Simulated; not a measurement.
# CoSiFe2S4, revPBE: a self-consistent calculation at fixed positions

Program: an electronic-structure code (development build), plane waves with its own PAW datasets. The cell is a known structure type with other elements put in, then strained and with its atoms displaced. It was generated, and needn't be a real material.

## Input

Lengths are in Å, energies in eV and positions fractional. Keys for the starting density, mixing and convergence are left out.

```yaml
crystal:
  lattice:
    - [0.000356, 5.333139, 0.012171]
    - [5.289592, 0.000356, -0.024481]
    - [2.668961, 2.654822, -5.203679]
  atoms:
    - { symbol: Co, position: [0.987763, 0.959219, 0.004408] }
    - { symbol: Si, position: [0.466912, 0.551806, 0.003443] }
    - { symbol: Fe, position: [0.77102, 0.296427, 0.492131] }
    - { symbol: Fe, position: [0.266265, 0.762964, 0.51871] }
    - { symbol: S, position: [0.373993, 0.418899, 0.762413] }
    - { symbol: S, position: [0.673013, 0.142706, 0.188283] }
    - { symbol: S, position: [0.862811, 0.773965, 0.800522] }
    - { symbol: S, position: [0.123697, 0.594512, 0.258994] }
kpoints:
  mp_grid: { grid: [4, 4, 4], shift: [0.5, 0.0, 0.5] }
magnetization:
  spin_polarized: false
scf:
  occupations: { method: gaussian, width: 0.0687 }
  lower_state_search: "off"
hamiltonian:
  pseudopotentials: { kind: paw }
  xc: revpbe
basis:
  ecutwfc: 420
```

## Result

- Free energy: -18351.2710 eV per cell, -2293.9089 eV per atom (its zero depends on the PAW datasets)
- Energy extrapolated to zero smearing: -18351.2564 eV per cell
- Valence electrons: 77
- k-points at the start of the run: 32
- Spin: not polarised

Electrons near each atom are the smooth valence density's integral over a sphere (radii in Å: Co 1.39, Si 1.40, Fe 1.40, S 1.32). The spheres may overlap, only waves up to 11 Å⁻¹ are summed, and the values aren't ionic charges.

| Atom | Electrons |
|---|---|
| Co 1 | 16.78 |
| Si 2 | 4.20 |
| Fe 3 | 15.64 |
| Fe 4 | 15.79 |
| S 5 | 5.58 |
| S 6 | 5.41 |
| S 7 | 5.70 |
| S 8 | 5.90 |

Long-wave Fourier components of the smooth valence density, as its integral over the cell times exp(-iG·r), in electrons:

| h k l | d, Å | Re | Im |
|---|---|---|---|
| 0 0 1 | 5.197 | -7.15 | 0.56 |
| 1 0 0 | 4.754 | 13.8 | 1.69 |
| 1 0 1 | 4.736 | 14.7 | 0.89 |
| 0 1 1 | 4.732 | 11.4 | 1.68 |
| 0 1 0 | 4.697 | 5.37 | 6.22 |
| 1 1 1 | 3.756 | -8.68 | 12.7 |
| 1 -1 0 | 3.755 | -10.8 | -2.89 |
| 1 -1 -1 | 3.058 | 34.9 | -9.07 |
| 1 1 2 | 3.049 | 34.9 | -15.3 |
| 1 1 0 | 3.039 | 34.2 | 6.76 |
| 1 -1 1 | 3.030 | 37.5 | 8.12 |
| 1 0 -1 | 2.912 | 8.77 | 3.58 |
| 0 1 2 | 2.911 | 12.8 | 0.23 |
| 1 0 2 | 2.900 | 8.37 | 2.77 |

This state isn't known to be the ground state.
